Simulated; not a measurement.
# Pr2Cl5, PBE: a self-consistent calculation at fixed positions

Program: an electronic-structure code (development build), plane waves with its own PAW datasets. The cell is a crystal's, with a point defect. It was generated, and needn't be a real material.

## Input

Lengths are in Å, energies in eV and positions fractional. Keys for the starting density, mixing and convergence are left out.

```yaml
crystal:
  lattice:
    - [3.689218, 6.775173, -0.0616]
    - [-3.696634, 6.779455, 0.053277]
    - [-0.065194, -0.002727, 4.270772]
  atoms:
    - { symbol: Pr, position: [0.309475, 0.366896, 0.182277] }
    - { symbol: Pr, position: [0.653258, 0.69148, 0.661275] }
    - { symbol: Cl, position: [0.080082, 0.330231, 0.784119] }
    - { symbol: Cl, position: [0.705215, 0.381038, 0.269061] }
    - { symbol: Cl, position: [0.585131, 0.079077, 0.729464] }
    - { symbol: Cl, position: [0.889837, 0.71936, 0.251369] }
    - { symbol: Cl, position: [0.257454, 0.653836, 0.745407] }
kpoints:
  mp_grid: { grid: [3, 3, 4], shift: [0.5, 0.0, 0.0] }
magnetization:
  spin_polarized: false
scf:
  occupations: { method: fermi_dirac }
  lower_state_search: "off"
hamiltonian:
  pseudopotentials: { kind: paw }
  xc: pbe
basis:
  ecutwfc: 420
```

## Result

- Free energy: -19279.7044 eV per cell, -2754.2435 eV per atom (its zero depends on the PAW datasets)
- Energy extrapolated to zero smearing: -19279.1224 eV per cell
- Valence electrons: 61
- k-points at the start of the run: 19
- Spin: not polarised

Electrons near each atom are the smooth valence density's integral over a sphere (radii in Å: Pr 1.40, Cl 1.28). The spheres may overlap, only waves up to 11 Å⁻¹ are summed, and the values aren't ionic charges.

| Atom | Electrons |
|---|---|
| Pr 1 | 10.40 |
| Pr 2 | 10.39 |
| Cl 3 | 6.29 |
| Cl 4 | 6.21 |
| Cl 5 | 6.25 |
| Cl 6 | 6.27 |
| Cl 7 | 6.23 |

Long-wave Fourier components of the smooth valence density, as its integral over the cell times exp(-iG·r), in electrons:

| h k l | d, Å | Re | Im |
|---|---|---|---|
| 1 1 0 | 6.777 | -13.1 | 6.76 |
| 0 1 0 | 6.487 | -17.4 | 0.54 |
| 1 0 0 | 6.481 | -6.78 | 2.77 |
| 0 0 1 | 4.269 | -1.29 | 4.47 |
| 1 2 0 | 3.856 | 2.99 | 2.44 |
| 2 1 0 | 3.852 | 9.25 | -3.83 |
| 1 -1 0 | 3.692 | 5.99 | 3.72 |
| 1 1 -1 | 3.614 | -7.61 | 7.88 |
| 1 0 -1 | 3.611 | 2.02 | -3.52 |
| 0 1 1 | 3.610 | -7.79 | -0.48 |
| 1 1 1 | 3.610 | 7.11 | 1.87 |
| 0 1 -1 | 3.524 | 5.49 | -11.2 |
| 1 0 1 | 3.521 | 2.94 | -10.2 |
| 2 2 0 | 3.389 | -1.76 | -3.13 |

This state isn't known to be the ground state.
